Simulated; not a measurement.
# Ce3Pd3Mg3, r2SCAN: a self-consistent calculation at fixed positions

Program: an electronic-structure code (development build), plane waves with its own PAW datasets. The cell is a slab in vacuum. It was generated, and needn't be a real material.

## Input

Lengths are in Å, energies in eV and positions fractional. Keys for the starting density, mixing and convergence are left out.

```yaml
crystal:
  lattice:
    - [4.045836, 0.0, 0.0]
    - [-0.188762, 7.745303, 0.0]
    - [0.0, 0.0, 18.827788]
  atoms:
    - { symbol: Ce, position: [0.496843, 0.619651, 0.007409] }
    - { symbol: Ce, position: [0.576292, 0.739402, 0.22212] }
    - { symbol: Ce, position: [0.49501, 0.142415, 0.082526] }
    - { symbol: Pd, position: [0.567481, 0.336097, 0.208827] }
    - { symbol: Mg, position: [0.030314, 0.46496, 0.133042] }
    - { symbol: Mg, position: [0.106002, 0.102339, 0.209356] }
    - { symbol: Mg, position: [0.031186, 0.440861, 0.313188] }
    - { symbol: Pd, position: [0.120919, 0.857549, 0.325059] }
    - { symbol: Pd, position: [0.949311, 0.798859, 0.102733] }
kpoints:
  mp_grid: { grid: [5, 3, 1], shift: [0.5, 0.0, 0.0] }
magnetization:
  spin_polarized: false
scf:
  occupations: { method: gaussian, width: 0.2859 }
  lower_state_search: "off"
hamiltonian:
  pseudopotentials: { kind: paw }
  xc: r2scan
basis:
  ecutwfc: 500
```

## Result

- Free energy: -46503.9829 eV per cell, -5167.1092 eV per atom (its zero depends on the PAW datasets)
- Energy extrapolated to zero smearing: -46503.5042 eV per cell
- Valence electrons: 120
- k-points at the start of the run: 8
- Spin: not polarised

Electrons near each atom are the smooth valence density's integral over a sphere (radii in Å: Ce 1.40, Pd 1.40, Mg 1.40). The spheres may overlap, only waves up to 11 Å⁻¹ are summed, and the values aren't ionic charges.

| Atom | Electrons |
|---|---|
| Ce 1 | 9.27 |
| Ce 2 | 9.30 |
| Ce 3 | 9.30 |
| Pd 4 | 17.40 |
| Mg 5 | 9.13 |
| Mg 6 | 9.04 |
| Mg 7 | 8.71 |
| Pd 8 | 17.15 |
| Pd 9 | 17.34 |

Long-wave Fourier components of the smooth valence density, as the integral over the cell of the density times exp(-iG·r), in electrons:

| h k l | d, Å | Re | Im |
|---|---|---|---|
| 0 0 1 | 18.828 | 39.7 | -87.6 |
| 0 0 2 | 9.414 | -30.2 | -32.5 |
| 0 1 0 | 7.745 | -4.99 | 12.9 |
| 0 1 1 | 7.163 | -2.06 | 4.68 |
| 0 1 -1 | 7.163 | -9.41 | 1.96 |
| 0 0 3 | 6.276 | -1.72 | 0.72 |
| 0 1 2 | 5.981 | -7.03 | 13.0 |
| 0 1 -2 | 5.981 | 6.80 | 7.09 |
| 0 1 3 | 4.876 | 14.9 | 13.3 |
| 0 1 -3 | 4.876 | -10.1 | 25.3 |
| 0 0 4 | 4.707 | -3.81 | -12.3 |
| 1 0 0 | 4.045 | 13.4 | -4.62 |
| 0 1 4 | 4.022 | 15.3 | -17.8 |
| 0 1 -4 | 4.022 | -27.8 | -0.90 |

This state isn't known to be the ground state. Spin polarisation was switched off, and a magnetic state may lie much lower.
